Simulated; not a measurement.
# HCrS2, a composed functional: a self-consistent calculation at fixed positions

Program: an electronic-structure code (development build), plane waves with its own PAW datasets. The cell is a slab in vacuum. It was generated, and needn't be a real material.

## Input

Lengths are in Å, energies in eV and positions fractional. Keys for the starting density, mixing and convergence are left out.

```yaml
crystal:
  lattice:
    - [3.355345, 0.0, 0.0]
    - [1.677698, 6.90804, 0.0]
    - [0.0, 0.0, 18.56654862]
  atoms:
    - { symbol: H, position: [0.857602, 0.44312, 0.5421874] }
    - { symbol: Cr, position: [0.513761, 0.003874, 0.45781261] }
    - { symbol: S, position: [0.66328, 0.799962, 0.5393222] }
    - { symbol: S, position: [0.976783, 0.15034, 0.52112503] }
kpoints:
  mp_grid: { grid: [6, 3, 1], shift: [0.5, 0.5, 0.0] }
magnetization:
  spin_polarized: false
scf:
  occupations: { method: fermi_dirac, width: 0.1126 }
  lower_state_search: "off"
hamiltonian:
  pseudopotentials: { kind: paw }
  xc:
    exchange: { pbe: { weight: 1.0, kappa: 0.926, mu: 0.2003 } }
    correlation: pbesol
efield:
  axis: 3
  dipole_correction: true
basis:
  ecutwfc: 420
```

## Result

- Free energy: -5192.4957 eV per cell, -1298.1239 eV per atom (its zero depends on the PAW datasets)
- Energy extrapolated to zero smearing: -5192.3912 eV per cell
- Valence electrons: 27
- k-points at the start of the run: 9
- Spin: not polarised

Electrons near each atom are the smooth valence density's integral over a sphere (radii in Å: H 0.66, Cr 1.40, S 1.32). The spheres may overlap, only waves up to 11 Å⁻¹ are summed, and the values aren't ionic charges.

| Atom | Electrons |
|---|---|
| H 1 | 0.45 |
| Cr 2 | 13.55 |
| S 3 | 5.19 |
| S 4 | 5.24 |

Long-wave Fourier components of the smooth valence density, as the integral over the cell of the density times exp(-iG·r), in electrons:

| h k l | d, Å | Re | Im |
|---|---|---|---|
| 0 0 1 | 18.567 | -25.8 | -1.08 |
| 0 0 2 | 9.283 | 22.5 | 2.10 |
| 0 1 0 | 6.908 | 16.4 | 0.10 |
| 0 1 1 | 6.474 | -16.3 | -2.68 |
| 0 1 -1 | 6.474 | -15.1 | 2.67 |
| 0 0 3 | 6.189 | -17.7 | -3.02 |
| 0 1 2 | 5.542 | 14.8 | 4.77 |
| 0 1 -2 | 5.542 | 12.6 | -5.27 |
| 0 0 4 | 4.642 | 12.2 | 3.79 |
| 0 1 3 | 4.609 | -12.2 | -6.22 |
| 0 1 -3 | 4.609 | -9.46 | 7.35 |
| 0 1 4 | 3.853 | 8.87 | 7.01 |
| 0 1 -4 | 3.853 | 6.11 | -8.72 |
| 0 0 5 | 3.713 | -6.92 | -4.35 |

This state isn't known to be the ground state. Spin polarisation was switched off, and a magnetic state may lie much lower.
